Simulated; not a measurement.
# Mn2Co4O8, PBE +U: a self-consistent calculation at fixed positions

Program: an electronic-structure code (development build), plane waves with its own PAW datasets. The cell is a known structure type with other elements put in, at an estimated volume. It was generated, and needn't be a real material.

## Input

Lengths are in Å, energies in eV and positions fractional. Keys for the starting density, mixing and convergence are left out.

```yaml
crystal:
  lattice:
    - [0.0, 4.13258162, 4.13258162]
    - [4.13258162, 0.0, 4.13258162]
    - [4.13258162, 4.13258162, 0.0]
  atoms:
    - { symbol: Mn, position: [0.0, 0.0, 0.0], spin: 4.5 }
    - { symbol: Mn, position: [0.25, 0.25, 0.25], spin: -4.5 }
    - { symbol: Co, position: [0.625, 0.625, 0.625], spin: 3.0 }
    - { symbol: Co, position: [0.125, 0.625, 0.625], spin: -3.0 }
    - { symbol: Co, position: [0.625, 0.625, 0.125], spin: 3.0 }
    - { symbol: Co, position: [0.625, 0.125, 0.625], spin: -3.0 }
    - { symbol: O, position: [0.386, 0.386, 0.386] }
    - { symbol: O, position: [0.408, 0.864, 0.864] }
    - { symbol: O, position: [0.386, 0.386, 0.842] }
    - { symbol: O, position: [0.864, 0.408, 0.864] }
    - { symbol: O, position: [0.842, 0.386, 0.386] }
    - { symbol: O, position: [0.864, 0.864, 0.864] }
    - { symbol: O, position: [0.386, 0.842, 0.386] }
    - { symbol: O, position: [0.864, 0.864, 0.408] }
kpoints:
  mp_grid: { grid: [4, 4, 4], shift: [0.0, 0.0, 0.0] }
magnetization:
  spin_polarized: true
scf:
  occupations: { method: fermi_dirac }
hamiltonian:
  pseudopotentials: { kind: paw }
  xc: pbe
  hubbard:
    projectors: all-electron-ortho-atomic
    sites: [{ species: Co, l: d, u_eff: 1.27 }]
basis:
  ecutwfc: 420
```

## Result

- Free energy: -32835.8609 eV per cell, -2345.4186 eV per atom (its zero depends on the PAW datasets)
- Energy extrapolated to zero smearing: -32835.8510 eV per cell
- Valence electrons: 146
- k-points at the start of the run: 18
- Spin: collinear
- Total spin moment of the cell: about 0.0 μB

Electrons near each atom are the smooth valence density's integral over a sphere (radii in Å: Mn 1.40, Co 1.39, O 0.95). The spheres may overlap, only waves up to 11 Å⁻¹ are summed, and the values aren't ionic charges. The spin moments are the program's own, from other spheres that don't overlap.

| Atom | Electrons | Spin moment, μB |
|---|---|---|
| Mn 1 | 14.78 | 3.48 |
| Mn 2 | 14.78 | -3.48 |
| Co 3 | 17.34 | 0.00 |
| Co 4 | 17.34 | 0.00 |
| Co 5 | 17.34 | 0.00 |
| Co 6 | 17.34 | 0.00 |
| O 7 | 5.69 | 0.01 |
| O 8 | 5.69 | -0.01 |
| O 9 | 5.69 | 0.01 |
| O 10 | 5.69 | -0.01 |
| O 11 | 5.69 | 0.01 |
| O 12 | 5.69 | -0.01 |
| O 13 | 5.69 | 0.01 |
| O 14 | 5.69 | -0.01 |

Long-wave Fourier components of the smooth valence density, as its integral over the cell times exp(-iG·r), in electrons:

| h k l | d, Å | Re | Im |
|---|---|---|---|
| 0 0 1 | 4.772 | -11.4 | 11.4 |
| 0 1 0 | 4.772 | -11.4 | 11.4 |
| 1 0 0 | 4.772 | -11.4 | 11.4 |
| 1 1 1 | 4.772 | -11.4 | -11.4 |
| 0 1 -1 | 2.922 | 20.9 | 0.00 |
| 1 0 -1 | 2.922 | 20.9 | 0.00 |
| 1 1 2 | 2.922 | 20.9 | 0.00 |
| 1 2 1 | 2.922 | 20.9 | 0.00 |
| 1 -1 0 | 2.922 | 20.9 | 0.00 |
| 2 1 1 | 2.922 | 20.9 | 0.00 |
| 0 1 2 | 2.492 | 24.3 | 24.3 |
| 0 2 1 | 2.492 | 24.3 | 24.3 |
| 1 0 2 | 2.492 | 24.3 | 24.3 |
| 1 1 -1 | 2.492 | 24.3 | -24.3 |

This state isn't known to be the ground state.
